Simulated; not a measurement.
# AgF2Cr, a composed functional: a self-consistent calculation at fixed positions

Program: an electronic-structure code (development build), plane waves with its own PAW datasets. The cell is a known structure type with other elements put in, at an estimated volume. It was generated, and needn't be a real material.

## Input

Lengths are in Å, energies in eV and positions fractional. Keys for the starting density, mixing and convergence are left out.

```yaml
crystal:
  lattice:
    - [1.572729, 2.724046, 0.0]
    - [-1.572729, 2.724046, 0.0]
    - [0.0, -1.81603, 6.17004]
  atoms:
    - { symbol: Ag, position: [0.0, 0.0, 0.0] }
    - { symbol: F, position: [0.142, 0.142, 0.426] }
    - { symbol: F, position: [0.26, 0.26, 0.78] }
    - { symbol: Cr, position: [0.858, 0.858, 0.574], spin: 3.0 }
kpoints:
  mp_grid: { grid: [7, 7, 3], shift: [0, 0, 0] }
magnetization:
  spin_polarized: true
scf:
  occupations: { method: gaussian, width: 0.0501 }
hamiltonian:
  pseudopotentials: { kind: paw }
  xc: { exchange: pbe, correlation: pbe, exx: { coeff: 0.345 } }
basis:
  ecutwfc: 420
```

## Result

- Free energy: -12586.1439 eV per cell, -3146.5360 eV per atom (its zero depends on the PAW datasets)
- Energy extrapolated to zero smearing: -12586.1437 eV per cell
- Valence electrons: 47
- k-points at the start of the run: 44
- Spin: collinear
- Total spin moment of the cell: about 4.2 μB

Electrons near each atom are the smooth valence density's integral over a sphere (radii in Å: Ag 1.40, F 0.96, Cr 1.40). The spheres may overlap, only waves up to 11 Å⁻¹ are summed, and the values aren't ionic charges. The spin moments are the program's own, from other spheres that don't overlap.

| Atom | Electrons | Spin moment, μB |
|---|---|---|
| Ag 1 | 18.08 | 0.01 |
| F 2 | 6.83 | 0.06 |
| F 3 | 6.83 | 0.06 |
| Cr 4 | 13.36 | 3.31 |

Long-wave Fourier components of the smooth valence density, as its integral over the cell times exp(-iG·r), in electrons:

| h k l | d, Å | Re | Im |
|---|---|---|---|
| 0 0 1 | 6.170 | 1.36 | 9.06 |
| 0 0 2 | 3.085 | 16.8 | -1.22 |
| 1 0 0 | 2.695 | 20.2 | -2.30 |
| 0 1 0 | 2.695 | 20.2 | -2.30 |
| 1 1 -1 | 2.695 | 20.1 | 2.38 |
| 0 1 -1 | 2.613 | 3.46 | -4.08 |
| 1 0 -1 | 2.613 | 3.46 | -4.08 |
| 1 1 0 | 2.613 | 3.43 | 4.05 |
| 1 0 1 | 2.348 | 3.27 | -2.43 |
| 1 1 -2 | 2.348 | 3.40 | 2.36 |
| 0 1 1 | 2.348 | 3.27 | -2.43 |
| 1 0 -2 | 2.194 | 5.23 | 7.11 |
| 1 1 1 | 2.194 | 5.24 | -7.17 |
| 0 1 -2 | 2.194 | 5.23 | 7.11 |

This state isn't known to be the ground state.
